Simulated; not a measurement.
# TbIr2Si2, BLYP: a self-consistent calculation at fixed positions

Program: an electronic-structure code (development build), plane waves with its own PAW datasets. The cell is a known structure type with other elements put in, at an estimated volume. It was generated, and needn't be a real material.

## Input

Lengths are in Å, energies in eV and positions fractional. Keys for the starting density, mixing and convergence are left out.

```yaml
crystal:
  lattice:
    - [0.0, 4.058026, 0.0]
    - [4.058026, 0.0, 0.0]
    - [2.029013, 2.029013, -4.898998]
  atoms:
    - { symbol: Tb, position: [0.0, 0.0, 0.0] }
    - { symbol: Ir, position: [0.75, 0.25, 0.5] }
    - { symbol: Ir, position: [0.25, 0.75, 0.5] }
    - { symbol: Si, position: [0.372, 0.372, 0.256] }
    - { symbol: Si, position: [0.628, 0.628, 0.744] }
kpoints:
  mp_grid: { grid: [5, 5, 4], shift: [0.0, 0.0, 0.0] }
magnetization:
  spin_polarized: false
scf:
  occupations: { method: fermi_dirac, width: 0.0155 }
  lower_state_search: "off"
hamiltonian:
  pseudopotentials: { kind: paw }
  xc: blyp
basis:
  ecutwfc: 420
```

## Result

- Free energy: -35164.8455 eV per cell, -7032.9691 eV per atom (its zero depends on the PAW datasets)
- Energy extrapolated to zero smearing: -35164.8400 eV per cell
- Valence electrons: 61
- k-points at the start of the run: 33
- Spin: not polarised

Electrons near each atom are the smooth valence density's integral over a sphere (radii in Å: Tb 1.40, Ir 1.40, Si 1.40). The spheres may overlap, only waves up to 11 Å⁻¹ are summed, and the values aren't ionic charges.

| Atom | Electrons |
|---|---|
| Tb 1 | 16.94 |
| Ir 2 | 16.43 |
| Ir 3 | 16.43 |
| Si 4 | 4.23 |
| Si 5 | 4.23 |

Long-wave Fourier components of the smooth valence density, as its integral over the cell times exp(-iG·r), in electrons:

| h k l | d, Å | Re | Im |
|---|---|---|---|
| 0 0 1 | 4.899 | -12.4 | 0.00 |
| 0 1 0 | 3.749 | 11.0 | 0.00 |
| 0 1 1 | 3.749 | 11.0 | 0.00 |
| 1 0 0 | 3.749 | 11.0 | 0.00 |
| 1 0 1 | 3.749 | 11.0 | 0.00 |
| 1 1 1 | 2.869 | -5.95 | 0.00 |
| 1 -1 0 | 2.869 | -5.95 | 0.00 |
| 0 1 2 | 2.544 | 11.1 | 0.00 |
| 0 1 -1 | 2.544 | 11.1 | 0.00 |
| 1 0 2 | 2.544 | 11.1 | 0.00 |
| 1 0 -1 | 2.544 | 11.1 | 0.00 |
| 1 1 0 | 2.476 | 25.8 | 0.00 |
| 1 1 2 | 2.476 | 25.8 | 0.00 |
| 1 -1 1 | 2.476 | 25.8 | 0.00 |

A later search on this cell and these settings reached a state 38 meV per atom lower, so the state above isn't the ground state.
